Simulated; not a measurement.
# Cu4Te6Hf2, PBE: a self-consistent calculation at fixed positions

Program: an electronic-structure code (development build), plane waves with its own PAW datasets. The cell is strained, with displaced atoms. It was generated, and needn't be a real material.

## Input

Lengths are in Å, energies in eV and positions fractional. Keys for the starting density, mixing and convergence are left out.

```yaml
crystal:
  lattice:
    - [0.069066, 3.995098, 0.060822]
    - [9.918232, -1.825582, -0.272725]
    - [1.0587, -0.092094, -7.175858]
  atoms:
    - { symbol: Cu, position: [0.929171, 0.906823, 0.136526] }
    - { symbol: Cu, position: [0.085358, 0.103186, 0.837839] }
    - { symbol: Te, position: [0.335584, 0.848069, 0.338025] }
    - { symbol: Te, position: [0.622291, 0.176444, 0.637258] }
    - { symbol: Te, position: [0.208727, 0.489617, 0.794667] }
    - { symbol: Te, position: [0.785312, 0.504336, 0.235155] }
    - { symbol: Cu, position: [0.344729, 0.590255, 0.397702] }
    - { symbol: Cu, position: [0.68434, 0.432301, 0.544913] }
    - { symbol: Te, position: [0.896781, 0.829965, 0.785273] }
    - { symbol: Te, position: [0.042533, 0.150027, 0.200845] }
    - { symbol: Hf, position: [0.335573, 0.698979, 0.037172] }
    - { symbol: Hf, position: [0.585303, 0.295697, 0.955117] }
kpoints:
  mp_grid: { grid: [5, 2, 3], shift: [0.5, 0.0, 0.5] }
magnetization:
  spin_polarized: false
scf:
  occupations: { method: fermi_dirac }
  lower_state_search: "off"
hamiltonian:
  pseudopotentials: { kind: paw }
  xc: pbe
basis:
  ecutwfc: 420
```

## Result

- Free energy: -99826.7105 eV per cell, -8318.8925 eV per atom (its zero depends on the PAW datasets)
- Energy extrapolated to zero smearing: -99826.6909 eV per cell
- Valence electrons: 224
- k-points at the start of the run: 16
- Spin: not polarised

Electrons near each atom are the smooth valence density's integral over a sphere (radii in Å: Cu 1.40, Te 1.40, Hf 1.40). The spheres may overlap, only waves up to 11 Å⁻¹ are summed, and the values aren't ionic charges.

| Atom | Electrons |
|---|---|
| Cu 1 | 18.84 |
| Cu 2 | 18.64 |
| Te 3 | 14.32 |
| Te 4 | 14.30 |
| Te 5 | 14.24 |
| Te 6 | 14.42 |
| Cu 7 | 18.75 |
| Cu 8 | 18.83 |
| Te 9 | 14.15 |
| Te 10 | 14.21 |
| Hf 11 | 23.94 |
| Hf 12 | 23.95 |

Long-wave Fourier components of the smooth valence density, as its integral over the cell times exp(-iG·r), in electrons:

| h k l | d, Å | Re | Im |
|---|---|---|---|
| 0 1 0 | 9.805 | -15.6 | 0.36 |
| 0 0 1 | 7.145 | 31.5 | -4.42 |
| 0 1 1 | 6.310 | 55.0 | 3.73 |
| 0 1 -1 | 5.356 | -10.9 | -0.97 |
| 0 2 0 | 4.903 | -3.69 | -3.08 |
| 0 2 1 | 4.409 | -33.7 | -8.84 |
| 1 0 0 | 3.942 | -3.22 | -4.80 |
| 1 -1 0 | 3.882 | 6.88 | -6.94 |
| 0 2 -1 | 3.755 | -33.2 | 7.88 |
| 0 0 2 | 3.573 | -3.16 | 7.90 |
| 0 1 2 | 3.558 | -29.3 | -14.3 |
| 1 -1 -1 | 3.507 | 6.24 | -1.82 |
| 1 1 0 | 3.468 | 75.3 | 4.29 |
| 1 0 1 | 3.456 | 9.26 | -11.4 |

This state isn't known to be the ground state.
